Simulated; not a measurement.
# K3GaF6, r2SCAN: a self-consistent calculation at fixed positions

Program: an electronic-structure code (development build), plane waves with its own PAW datasets. The cell is a known structure type with other elements put in, at an estimated volume. It was generated, and needn't be a real material.

## Input

Lengths are in Å, energies in eV and positions fractional. Keys for the starting density, mixing and convergence are left out.

```yaml
crystal:
  lattice:
    - [0.0, 4.465726, 4.465726]
    - [4.465726, 0.0, 4.465726]
    - [4.465726, 4.465726, 0.0]
  atoms:
    - { symbol: K, position: [0.75, 0.75, 0.75] }
    - { symbol: K, position: [0.25, 0.25, 0.25] }
    - { symbol: K, position: [0.0, 0.0, 0.0] }
    - { symbol: Ga, position: [0.5, 0.5, 0.5] }
    - { symbol: F, position: [0.2965, 0.7035, 0.7035] }
    - { symbol: F, position: [0.7035, 0.2965, 0.7035] }
    - { symbol: F, position: [0.7035, 0.2965, 0.2965] }
    - { symbol: F, position: [0.2965, 0.7035, 0.2965] }
    - { symbol: F, position: [0.7035, 0.7035, 0.2965] }
    - { symbol: F, position: [0.2965, 0.2965, 0.7035] }
kpoints:
  mp_grid: { grid: [4, 4, 4], shift: [0.0, 0.0, 0.0] }
magnetization:
  spin_polarized: false
scf:
  occupations: { method: fermi_dirac }
  lower_state_search: "off"
hamiltonian:
  pseudopotentials: { kind: paw }
  xc: r2scan
basis:
  ecutwfc: 500
```

## Result

- Free energy: -13288.5428 eV per cell, -1328.8543 eV per atom (its zero depends on the PAW datasets)
- Energy extrapolated to zero smearing: -13288.5428 eV per cell
- Valence electrons: 82
- k-points at the start of the run: 8
- Spin: not polarised

Electrons near each atom are the smooth valence density's integral over a sphere (radii in Å: K 1.40, Ga 1.40, F 0.96). The spheres may overlap, only waves up to 11 Å⁻¹ are summed, and the values aren't ionic charges.

| Atom | Electrons |
|---|---|
| K 1 | 7.73 |
| K 2 | 7.73 |
| K 3 | 7.86 |
| Ga 4 | 14.35 |
| F 5 | 6.78 |
| F 6 | 6.78 |
| F 7 | 6.78 |
| F 8 | 6.78 |
| F 9 | 6.78 |
| F 10 | 6.78 |

Long-wave Fourier components of the smooth valence density, as its integral over the cell times exp(-iG·r), in electrons:

| h k l | d, Å | Re | Im |
|---|---|---|---|
| 0 0 1 | 5.157 | -15.3 | 0.00 |
| 0 1 0 | 5.157 | -15.3 | 0.00 |
| 1 0 0 | 5.157 | -15.3 | 0.00 |
| 1 1 1 | 5.157 | -15.3 | 0.00 |
| 0 1 1 | 4.466 | 19.0 | 0.00 |
| 1 0 1 | 4.466 | 19.0 | 0.00 |
| 1 1 0 | 4.466 | 19.0 | 0.00 |
| 0 1 -1 | 3.158 | 17.3 | 0.00 |
| 1 0 -1 | 3.158 | 17.3 | 0.00 |
| 1 1 2 | 3.158 | 17.3 | 0.00 |
| 1 2 1 | 3.158 | 17.3 | 0.00 |
| 1 -1 0 | 3.158 | 17.3 | 0.00 |
| 2 1 1 | 3.158 | 17.3 | 0.00 |
| 0 1 2 | 2.693 | -1.87 | 0.00 |

This state isn't known to be the ground state.
